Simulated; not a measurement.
# Te2Dy6FeN, PBE: a self-consistent calculation at fixed positions

Program: an electronic-structure code (development build), plane waves with its own PAW datasets. The cell is a crystal's, with a point defect. It was generated, and needn't be a real material.

## Input

Lengths are in Å, energies in eV and positions fractional. Keys for the starting density, mixing and convergence are left out.

```yaml
crystal:
  lattice:
    - [8.488755, 0.003786, -0.025245]
    - [-4.241099, 7.396935, 0.010205]
    - [-0.012293, -0.001359, 4.121942]
  atoms:
    - { symbol: Te, position: [0.348394, 0.682864, 0.01225] }
    - { symbol: Te, position: [0.659457, 0.323014, 0.028172] }
    - { symbol: Dy, position: [0.627124, 0.025433, 0.509167] }
    - { symbol: Dy, position: [0.400259, 0.405812, 0.511824] }
    - { symbol: Dy, position: [0.018182, 0.593073, 0.520943] }
    - { symbol: Fe, position: [0.993646, 0.999758, 0.509375] }
    - { symbol: Dy, position: [0.238674, 0.997654, 0.000649] }
    - { symbol: Dy, position: [0.775275, 0.766156, 0.982464] }
    - { symbol: Dy, position: [0.018243, 0.24246, 0.981552] }
    - { symbol: "N", position: [0.542032, 0.720038, 0.538149] }
kpoints:
  mp_grid: { grid: [3, 3, 5], shift: [0.5, 0.5, 0.5] }
magnetization:
  spin_polarized: false
scf:
  occupations: { method: fermi_dirac }
  lower_state_search: "off"
hamiltonian:
  pseudopotentials: { kind: paw }
  xc: pbe
basis:
  ecutwfc: 420
```

## Result

- Free energy: -82440.3950 eV per cell, -8244.0395 eV per atom (its zero depends on the PAW datasets)
- Energy extrapolated to zero smearing: -82438.1417 eV per cell
- Valence electrons: 173
- k-points at the start of the run: 23
- Spin: not polarised

Electrons near each atom are the smooth valence density's integral over a sphere (radii in Å: Te 1.40, Dy 1.40, Fe 1.40, N 1.02). The spheres may overlap, only waves up to 11 Å⁻¹ are summed, and the values aren't ionic charges.

| Atom | Electrons |
|---|---|
| Te 1 | 14.12 |
| Te 2 | 14.19 |
| Dy 3 | 17.94 |
| Dy 4 | 17.92 |
| Dy 5 | 17.86 |
| Fe 6 | 15.52 |
| Dy 7 | 17.92 |
| Dy 8 | 17.93 |
| Dy 9 | 17.96 |
| N 10 | 4.67 |

Long-wave Fourier components of the smooth valence density, as its integral over the cell times exp(-iG·r), in electrons:

| h k l | d, Å | Re | Im |
|---|---|---|---|
| 0 1 0 | 7.399 | 10.6 | 2.09 |
| 1 0 0 | 7.366 | 7.33 | 0.25 |
| 1 -1 0 | 7.360 | 12.0 | 6.95 |
| 1 1 0 | 4.266 | 6.90 | 5.66 |
| 1 -2 0 | 4.263 | 7.74 | -0.65 |
| 2 -1 0 | 4.244 | 2.17 | -5.06 |
| 0 0 1 | 4.122 | 5.90 | 6.20 |
| 0 2 0 | 3.699 | 5.67 | -3.38 |
| 2 0 0 | 3.683 | 12.1 | -5.53 |
| 2 -2 0 | 3.680 | 13.1 | 4.46 |
| 1 0 -1 | 3.606 | 4.30 | -7.08 |
| 1 -1 -1 | 3.604 | 4.80 | -10.6 |
| 0 1 -1 | 3.602 | 6.89 | -1.24 |
| 0 1 1 | 3.600 | 2.67 | -0.56 |

This state isn't known to be the ground state.
